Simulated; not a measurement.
# Ca4C6Li2H2, r2SCAN: a self-consistent calculation at fixed positions

Program: an electronic-structure code (development build), plane waves with its own PAW datasets. The cell matches entry 4103659 of the Crystallography Open Database, at 1.018 times its volume per atom.

## Input

Lengths are in Å, energies in eV and positions fractional. Keys for the starting density, mixing and convergence are left out.

```yaml
crystal:
  lattice:
    - [6.864525, 0.0, 0.0]
    - [0.0, 6.864525, 0.0]
    - [0.0, 0.0, 3.774302]
  atoms:
    - { symbol: Ca, position: [0.18142, 0.68142, 0.5] }
    - { symbol: Ca, position: [0.31858, 0.18142, 0.5] }
    - { symbol: Ca, position: [0.81858, 0.31858, 0.5] }
    - { symbol: Ca, position: [0.68142, 0.81858, 0.5] }
    - { symbol: C, position: [0.63735, 0.13735, 0.0] }
    - { symbol: C, position: [0.86265, 0.63735, 0.0] }
    - { symbol: C, position: [0.36265, 0.86265, 0.0] }
    - { symbol: C, position: [0.13735, 0.36265, 0.0] }
    - { symbol: C, position: [0.0, 0.5, 0.0] }
    - { symbol: C, position: [0.5, 0.0, 0.0] }
    - { symbol: Li, position: [0.0, 0.0, 0.0] }
    - { symbol: Li, position: [0.5, 0.5, 0.0] }
    - { symbol: H, position: [0.0, 0.0, 0.5] }
    - { symbol: H, position: [0.5, 0.5, 0.5] }
kpoints:
  mp_grid: { grid: [3, 3, 5], shift: [0.0, 0.0, 0.5] }
magnetization:
  spin_polarized: false
scf:
  occupations: { method: methfessel_paxton, width: 0.0184 }
  lower_state_search: "off"
hamiltonian:
  pseudopotentials: { kind: paw }
  xc: r2scan
basis:
  ecutwfc: 500
```

## Result

- Free energy: -9244.1156 eV per cell, -660.2940 eV per atom (its zero depends on the PAW datasets)
- Energy extrapolated to zero smearing: -9244.1156 eV per cell
- Valence electrons: 72
- k-points at the start of the run: 9
- Spin: not polarised

Electrons near each atom are the smooth valence density's integral over a sphere (radii in Å: Ca 1.40, C 1.06, Li 1.40, H 0.66). The spheres may overlap, only waves up to 11 Å⁻¹ are summed, and the values aren't ionic charges.

| Atom | Electrons |
|---|---|
| Ca 1 | 8.51 |
| Ca 2 | 8.51 |
| Ca 3 | 8.51 |
| Ca 4 | 8.51 |
| C 5 | 4.14 |
| C 6 | 4.14 |
| C 7 | 4.14 |
| C 8 | 4.14 |
| C 9 | 4.70 |
| C 10 | 4.70 |
| Li 11 | 2.77 |
| Li 12 | 2.77 |
| H 13 | 0.67 |
| H 14 | 0.67 |

Long-wave Fourier components of the smooth valence density, as its integral over the cell times exp(-iG·r), in electrons:

| h k l | d, Å | Re | Im |
|---|---|---|---|
| 1 1 0 | 4.854 | -10.8 | 0.00 |
| 1 -1 0 | 4.854 | -10.8 | 0.00 |
| 0 0 1 | 3.774 | -6.45 | 0.00 |
| 0 2 0 | 3.432 | -7.37 | 0.00 |
| 2 0 0 | 3.432 | -7.37 | 0.00 |
| 1 2 0 | 3.070 | -8.15 | 0.00 |
| 1 -2 0 | 3.070 | 8.15 | 0.00 |
| 2 1 0 | 3.070 | 8.15 | 0.00 |
| 2 -1 0 | 3.070 | -8.15 | 0.00 |
| 1 1 1 | 2.979 | -2.54 | 0.00 |
| 1 1 -1 | 2.979 | -2.54 | 0.00 |
| 1 -1 1 | 2.979 | -2.54 | 0.00 |
| 1 -1 -1 | 2.979 | -2.54 | 0.00 |
| 0 2 1 | 2.539 | 17.0 | 0.00 |

This state isn't known to be the ground state.
